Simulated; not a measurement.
# Tl2HSnCa4, r2SCAN: a self-consistent calculation at fixed positions

Program: an electronic-structure code (development build), plane waves with its own PAW datasets. The cell is a known structure type with other elements put in, then strained and with its atoms displaced. It was generated, and needn't be a real material.

## Input

Lengths are in Å, energies in eV and positions fractional. Keys for the starting density, mixing and convergence are left out.

```yaml
crystal:
  lattice:
    - [-4.033873, 3.763842, 3.269661]
    - [3.973471, -3.880157, 3.336135]
    - [4.068335, 3.914619, -3.407945]
  atoms:
    - { symbol: Tl, position: [0.491665, 0.969721, 0.48794] }
    - { symbol: Tl, position: [0.997284, 0.486707, 0.498822] }
    - { symbol: H, position: [0.473249, 0.480744, 0.010132] }
    - { symbol: Sn, position: [0.973309, 0.969663, 0.977358] }
    - { symbol: Ca, position: [0.450687, 0.443133, 0.370421] }
    - { symbol: Ca, position: [0.540352, 0.91109, 0.95031] }
    - { symbol: Ca, position: [0.035759, 0.054615, 0.62897] }
    - { symbol: Ca, position: [0.906189, 0.569289, 0.974114] }
kpoints:
  mp_grid: { grid: [4, 4, 3], shift: [0.5, 0.0, 0.5] }
magnetization:
  spin_polarized: false
scf:
  occupations: { method: fermi_dirac }
  lower_state_search: "off"
hamiltonian:
  pseudopotentials: { kind: paw }
  xc: r2scan
basis:
  ecutwfc: 500
```

## Result

- Free energy: -36258.2164 eV per cell, -4532.2770 eV per atom (its zero depends on the PAW datasets)
- Energy extrapolated to zero smearing: -36258.1452 eV per cell
- Valence electrons: 81
- k-points at the start of the run: 24
- Spin: not polarised

Electrons near each atom are the smooth valence density's integral over a sphere (radii in Å: Tl 1.40, H 0.66, Sn 1.40, Ca 1.40). The spheres may overlap, only waves up to 11 Å⁻¹ are summed, and the values aren't ionic charges.

| Atom | Electrons |
|---|---|
| Tl 1 | 11.40 |
| Tl 2 | 11.40 |
| H 3 | 0.59 |
| Sn 4 | 12.71 |
| Ca 5 | 8.46 |
| Ca 6 | 8.55 |
| Ca 7 | 8.54 |
| Ca 8 | 8.61 |

Long-wave Fourier components of the smooth valence density, as its integral over the cell times exp(-iG·r), in electrons:

| h k l | d, Å | Re | Im |
|---|---|---|---|
| 0 0 1 | 5.575 | -4.02 | 4.52 |
| 1 -1 0 | 5.529 | -2.00 | 1.50 |
| 1 0 -1 | 5.148 | 11.4 | -0.94 |
| 0 1 -1 | 5.095 | 11.7 | -0.68 |
| 0 1 0 | 5.058 | 9.69 | 5.21 |
| 1 0 0 | 4.919 | 9.33 | 3.52 |
| 1 -1 -1 | 4.020 | 12.8 | -3.46 |
| 1 -1 1 | 3.837 | 9.89 | -3.25 |
| 1 1 -1 | 3.301 | 0.79 | 3.70 |
| 1 0 -2 | 3.186 | 9.37 | 17.0 |
| 1 -2 0 | 3.127 | 7.18 | 15.7 |
| 0 1 -2 | 3.126 | 9.29 | 13.4 |
| 2 -1 -1 | 3.125 | 8.74 | -17.6 |
| 0 1 1 | 3.101 | 5.48 | 17.9 |

This state isn't known to be the ground state.
